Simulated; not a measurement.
# Al7Si8Na8, PBE: a self-consistent calculation at fixed positions

Program: an electronic-structure code (development build), plane waves with its own PAW datasets. The cell is a crystal's, with a point defect. It was generated, and needn't be a real material.

## Input

Lengths are in Å, energies in eV and positions fractional. Keys for the starting density, mixing and convergence are left out.

```yaml
crystal:
  lattice:
    - [7.890296, 4.33365, 0.032956]
    - [0.187412, 8.292476, -0.168676]
    - [0.104657, -0.150503, 7.151442]
  atoms:
    - { symbol: Al, position: [0.365024, 0.43768, 0.001701] }
    - { symbol: Al, position: [0.367592, 0.936562, 0.994685] }
    - { symbol: Al, position: [0.872153, 0.191932, 0.007797] }
    - { symbol: Al, position: [0.872051, 0.684402, 0.987728] }
    - { symbol: Al, position: [0.133852, 0.321066, 0.00604] }
    - { symbol: Al, position: [0.125734, 0.816532, 0.00136] }
    - { symbol: Al, position: [0.637676, 0.05027, 0.00527] }
    - { symbol: Si, position: [0.126643, 0.0506, 0.223559] }
    - { symbol: Si, position: [0.126233, 0.555336, 0.218268] }
    - { symbol: Si, position: [0.632154, 0.297333, 0.235834] }
    - { symbol: Si, position: [0.624414, 0.810213, 0.222237] }
    - { symbol: Si, position: [0.378569, 0.18636, 0.781845] }
    - { symbol: Si, position: [0.375303, 0.686159, 0.788018] }
    - { symbol: Si, position: [0.87766, 0.437359, 0.770603] }
    - { symbol: Si, position: [0.872849, 0.943523, 0.772604] }
    - { symbol: Na, position: [0.134984, 0.065285, 0.626012] }
    - { symbol: Na, position: [0.130836, 0.56081, 0.617378] }
    - { symbol: Na, position: [0.612029, 0.30965, 0.628379] }
    - { symbol: Na, position: [0.626393, 0.811836, 0.614337] }
    - { symbol: Na, position: [0.361892, 0.196327, 0.38097] }
    - { symbol: Na, position: [0.358423, 0.694254, 0.370585] }
    - { symbol: Na, position: [0.860176, 0.444881, 0.383437] }
    - { symbol: Na, position: [0.875374, 0.929008, 0.379735] }
kpoints:
  mp_grid: { grid: [3, 3, 3], shift: [0.5, 0.5, 0.5] }
magnetization:
  spin_polarized: false
scf:
  occupations: { method: fermi_dirac }
  lower_state_search: "off"
hamiltonian:
  pseudopotentials: { kind: paw }
  xc: pbe
basis:
  ecutwfc: 420
```

## Result

- Free energy: -20739.4866 eV per cell, -901.7168 eV per atom (its zero depends on the PAW datasets)
- Energy extrapolated to zero smearing: -20739.3936 eV per cell
- Valence electrons: 125
- k-points at the start of the run: 14
- Spin: not polarised

Electrons near each atom are the smooth valence density's integral over a sphere (radii in Å: Al 1.40, Si 1.40, Na 1.40). The spheres may overlap, only waves up to 11 Å⁻¹ are summed, and the values aren't ionic charges.

| Atom | Electrons |
|---|---|
| Al 1 | 2.24 |
| Al 2 | 2.21 |
| Al 3 | 2.15 |
| Al 4 | 2.20 |
| Al 5 | 2.27 |
| Al 6 | 2.27 |
| Al 7 | 2.23 |
| Si 8 | 3.40 |
| Si 9 | 3.47 |
| Si 10 | 3.24 |
| Si 11 | 3.20 |
| Si 12 | 3.39 |
| Si 13 | 3.28 |
| Si 14 | 3.18 |
| Si 15 | 3.34 |
| Na 16 | 8.35 |
| Na 17 | 8.35 |
| Na 18 | 8.35 |
| Na 19 | 8.34 |
| Na 20 | 8.34 |
| Na 21 | 8.33 |
| Na 22 | 8.34 |
| Na 23 | 8.37 |

Long-wave Fourier components of the smooth valence density, as its integral over the cell times exp(-iG·r), in electrons:

| h k l | d, Å | Re | Im |
|---|---|---|---|
| 1 0 0 | 7.788 | 1.40 | -3.21 |
| 1 1 0 | 7.460 | -1.60 | 3.31 |
| 0 1 0 | 7.171 | 1.87 | -0.34 |
| 0 0 1 | 7.144 | -27.9 | -0.09 |
| 1 0 1 | 5.348 | 1.24 | -1.91 |
| 1 1 -1 | 5.221 | 0.57 | 1.54 |
| 0 1 -1 | 5.196 | 0.50 | -0.77 |
| 1 0 -1 | 5.185 | 1.17 | -0.25 |
| 1 1 1 | 5.101 | 0.54 | 0.29 |
| 0 1 1 | 4.937 | 3.14 | -0.52 |
| 2 1 0 | 4.496 | -0.67 | -2.45 |
| 1 -1 0 | 4.307 | -0.51 | -0.67 |
| 1 2 0 | 4.140 | 0.69 | -1.13 |
| 2 0 0 | 3.894 | -5.20 | 0.83 |

This state isn't known to be the ground state.
